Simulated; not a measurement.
# Zr4, PBE: a self-consistent calculation at fixed positions

Program: an electronic-structure code (development build), plane waves with its own PAW datasets. The cell is strained, with displaced atoms. It was generated, and needn't be a real material.

## Input

Lengths are in Å, energies in eV and positions fractional. Keys for the starting density, mixing and convergence are left out.

```yaml
crystal:
  lattice:
    - [-1.759294, 5.475153, 1.697057]
    - [1.823094, 1.707733, 5.506922]
    - [1.776591, 1.892358, -1.881681]
  atoms:
    - { symbol: Zr, position: [0.99186, 0.983851, 0.985217] }
    - { symbol: Zr, position: [0.507191, 0.488879, 0.984241] }
    - { symbol: Zr, position: [0.50254, 0.004593, 0.507826] }
    - { symbol: Zr, position: [0.983193, 0.526414, 0.53529] }
kpoints:
  mp_grid: { grid: [4, 4, 6], shift: [0.5, 0.5, 0.0] }
magnetization:
  spin_polarized: false
scf:
  occupations: { method: fermi_dirac }
  lower_state_search: "off"
hamiltonian:
  pseudopotentials: { kind: paw }
  xc: pbe
basis:
  ecutwfc: 420
```

## Result

- Free energy: -16734.9419 eV per cell, -4183.7355 eV per atom (its zero depends on the PAW datasets)
- Energy extrapolated to zero smearing: -16734.8152 eV per cell
- Valence electrons: 48
- k-points at the start of the run: 48
- Spin: not polarised

Electrons near each atom are the smooth valence density's integral over a sphere (radii in Å: Zr 1.40). The spheres may overlap, only waves up to 11 Å⁻¹ are summed, and the values aren't ionic charges.

| Atom | Electrons |
|---|---|
| Zr 1 | 10.05 |
| Zr 2 | 10.02 |
| Zr 3 | 10.03 |
| Zr 4 | 10.05 |

Long-wave Fourier components of the smooth valence density, as its integral over the cell times exp(-iG·r), in electrons:

| h k l | d, Å | Re | Im |
|---|---|---|---|
| 0 1 0 | 5.164 | 0.10 | 1.57 |
| 1 0 0 | 5.110 | -0.05 | 2.03 |
| 1 1 0 | 5.086 | -0.08 | 2.62 |
| 1 0 1 | 3.040 | -0.02 | 0.84 |
| 0 1 -1 | 3.034 | 0.01 | 0.44 |
| 1 -1 0 | 2.975 | 0.17 | -2.56 |
| 1 2 0 | 2.962 | -0.30 | 0.02 |
| 0 0 1 | 2.960 | 0.09 | 2.63 |
| 2 1 0 | 2.931 | -0.12 | 0.65 |
| 1 -1 1 | 2.674 | 20.3 | 0.20 |
| 0 2 0 | 2.582 | 18.9 | -0.20 |
| 1 1 1 | 2.568 | 18.8 | -0.03 |
| 2 0 0 | 2.555 | 18.9 | 0.90 |
| 1 1 -1 | 2.549 | 18.9 | 0.71 |

This state isn't known to be the ground state.
